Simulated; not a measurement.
# Rh4Na2, PBE: a self-consistent calculation at fixed positions

Program: an electronic-structure code (development build), plane waves with its own PAW datasets. The cell is a known structure type with other elements put in, then strained and with its atoms displaced. It was generated, and needn't be a real material.

## Input

Lengths are in Å, energies in eV and positions fractional. Keys for the starting density, mixing and convergence are left out.

```yaml
crystal:
  lattice:
    - [-0.021738, 3.753001, 3.798211]
    - [3.557339, -0.018031, 3.794503]
    - [3.475388, 3.667343, 0.06392]
  atoms:
    - { symbol: Rh, position: [0.459058, 0.527968, 0.547812] }
    - { symbol: Rh, position: [0.007419, 0.541845, 0.496535] }
    - { symbol: Rh, position: [0.468704, 0.476096, 0.016128] }
    - { symbol: Rh, position: [0.512743, 0.995831, 0.532249] }
    - { symbol: Na, position: [0.176592, 0.103157, 0.088425] }
    - { symbol: Na, position: [0.842754, 0.888182, 0.896609] }
kpoints:
  mp_grid: { grid: [4, 4, 4], shift: [0.0, 0.5, 0.0] }
magnetization:
  spin_polarized: false
scf:
  occupations: { method: fermi_dirac, width: 0.0754 }
  lower_state_search: "off"
hamiltonian:
  pseudopotentials: { kind: paw }
  xc: pbe
basis:
  ecutwfc: 420
```

## Result

- Free energy: -28582.1336 eV per cell, -4763.6889 eV per atom (its zero depends on the PAW datasets)
- Energy extrapolated to zero smearing: -28582.0596 eV per cell
- Valence electrons: 86
- k-points at the start of the run: 32
- Spin: not polarised

Electrons near each atom are the smooth valence density's integral over a sphere (radii in Å: Rh 1.40, Na 1.40). The spheres may overlap, only waves up to 11 Å⁻¹ are summed, and the values aren't ionic charges.

| Atom | Electrons |
|---|---|
| Rh 1 | 16.45 |
| Rh 2 | 16.36 |
| Rh 3 | 16.49 |
| Rh 4 | 16.36 |
| Na 5 | 8.57 |
| Na 6 | 8.53 |

Long-wave Fourier components of the smooth valence density, as its integral over the cell times exp(-iG·r), in electrons:

| h k l | d, Å | Re | Im |
|---|---|---|---|
| 1 0 0 | 4.275 | -18.4 | -6.02 |
| 0 1 0 | 4.273 | -14.0 | 4.48 |
| 1 1 1 | 4.239 | 15.2 | -1.17 |
| 0 0 1 | 4.143 | -13.2 | 5.52 |
| 1 1 0 | 3.764 | -2.42 | 9.84 |
| 1 0 1 | 3.718 | -1.57 | -4.87 |
| 0 1 1 | 3.526 | 2.58 | -6.56 |
| 2 1 1 | 2.670 | -11.3 | -3.18 |
| 0 1 -1 | 2.621 | 12.4 | -6.17 |
| 1 -1 0 | 2.596 | 10.8 | 2.35 |
| 1 2 1 | 2.595 | -11.1 | -4.90 |
| 1 0 -1 | 2.552 | 9.92 | 2.72 |
| 1 1 2 | 2.522 | -11.9 | 2.39 |
| 2 2 1 | 2.269 | -22.6 | 12.6 |

This state isn't known to be the ground state.
